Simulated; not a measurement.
# Al2Cu3Cl2O6, a composed functional: a self-consistent calculation at fixed positions

Program: an electronic-structure code (development build), plane waves with its own PAW datasets. The cell is a known structure type with other elements put in, at an estimated volume. It was generated, and needn't be a real material.

## Input

Lengths are in Å, energies in eV and positions fractional. Keys for the starting density, mixing and convergence are left out.

```yaml
crystal:
  lattice:
    - [4.252011, 2.958839, 0.0]
    - [4.252011, -2.958839, 0.0]
    - [2.496574, 0.0, -6.771622]
  atoms:
    - { symbol: Al, position: [0.84244, 0.84244, 0.73715] }
    - { symbol: Al, position: [0.15756, 0.15756, 0.26285] }
    - { symbol: Cu, position: [0.0, 0.0, 0.0] }
    - { symbol: Cu, position: [0.43034, 0.43034, 0.82039] }
    - { symbol: Cu, position: [0.56966, 0.56966, 0.17961] }
    - { symbol: Cl, position: [0.28908, 0.28908, 0.62983] }
    - { symbol: Cl, position: [0.71092, 0.71092, 0.37017] }
    - { symbol: O, position: [0.72895, 0.11095, 0.8494] }
    - { symbol: O, position: [0.88905, 0.27105, 0.1506] }
    - { symbol: O, position: [0.27105, 0.88905, 0.1506] }
    - { symbol: O, position: [0.11095, 0.72895, 0.8494] }
    - { symbol: O, position: [0.3508, 0.3508, 0.1343] }
    - { symbol: O, position: [0.6492, 0.6492, 0.8657] }
kpoints:
  mp_grid: { grid: [4, 4, 3], shift: [0.5, 0.5, 0.5] }
magnetization:
  spin_polarized: false
scf:
  occupations: { method: fermi_dirac, width: 0.0387 }
  lower_state_search: "off"
hamiltonian:
  pseudopotentials: { kind: paw }
  xc: { exchange: r2scan, correlation: pbesol }
basis:
  ecutwfc: 500
```

## Result

- Free energy: -26582.5926 eV per cell, -2044.8148 eV per atom (its zero depends on the PAW datasets)
- Energy extrapolated to zero smearing: -26582.5739 eV per cell
- Valence electrons: 113
- k-points at the start of the run: 16
- Spin: not polarised

Electrons near each atom are the smooth valence density's integral over a sphere (radii in Å: Al 1.40, Cu 1.40, Cl 1.28, O 0.95). The spheres may overlap, only waves up to 11 Å⁻¹ are summed, and the values aren't ionic charges.

| Atom | Electrons |
|---|---|
| Al 1 | 5.13 |
| Al 2 | 5.13 |
| Cu 3 | 19.53 |
| Cu 4 | 19.36 |
| Cu 5 | 19.36 |
| Cl 6 | 6.31 |
| Cl 7 | 6.31 |
| O 8 | 5.86 |
| O 9 | 5.86 |
| O 10 | 5.86 |
| O 11 | 5.86 |
| O 12 | 5.83 |
| O 13 | 5.83 |

Long-wave Fourier components of the smooth valence density, as its integral over the cell times exp(-iG·r), in electrons:

| h k l | d, Å | Re | Im |
|---|---|---|---|
| 0 0 1 | 6.772 | 45.5 | 0.00 |
| 0 1 0 | 4.753 | -14.4 | 0.00 |
| 1 0 0 | 4.753 | -14.4 | 0.00 |
| 0 1 1 | 4.333 | 13.4 | 0.00 |
| 1 0 1 | 4.333 | 13.4 | 0.00 |
| 1 1 1 | 4.116 | 1.03 | 0.00 |
| 1 1 0 | 3.990 | 34.9 | 0.00 |
| 0 1 -1 | 3.561 | -2.86 | 0.00 |
| 1 0 -1 | 3.561 | -2.86 | 0.00 |
| 0 0 2 | 3.386 | -13.6 | 0.00 |
| 1 1 2 | 3.181 | -19.4 | 0.00 |
| 0 1 2 | 3.073 | 21.2 | 0.00 |
| 1 0 2 | 3.073 | 21.2 | 0.00 |
| 1 1 -1 | 3.012 | 59.1 | 0.00 |

This state isn't known to be the ground state.
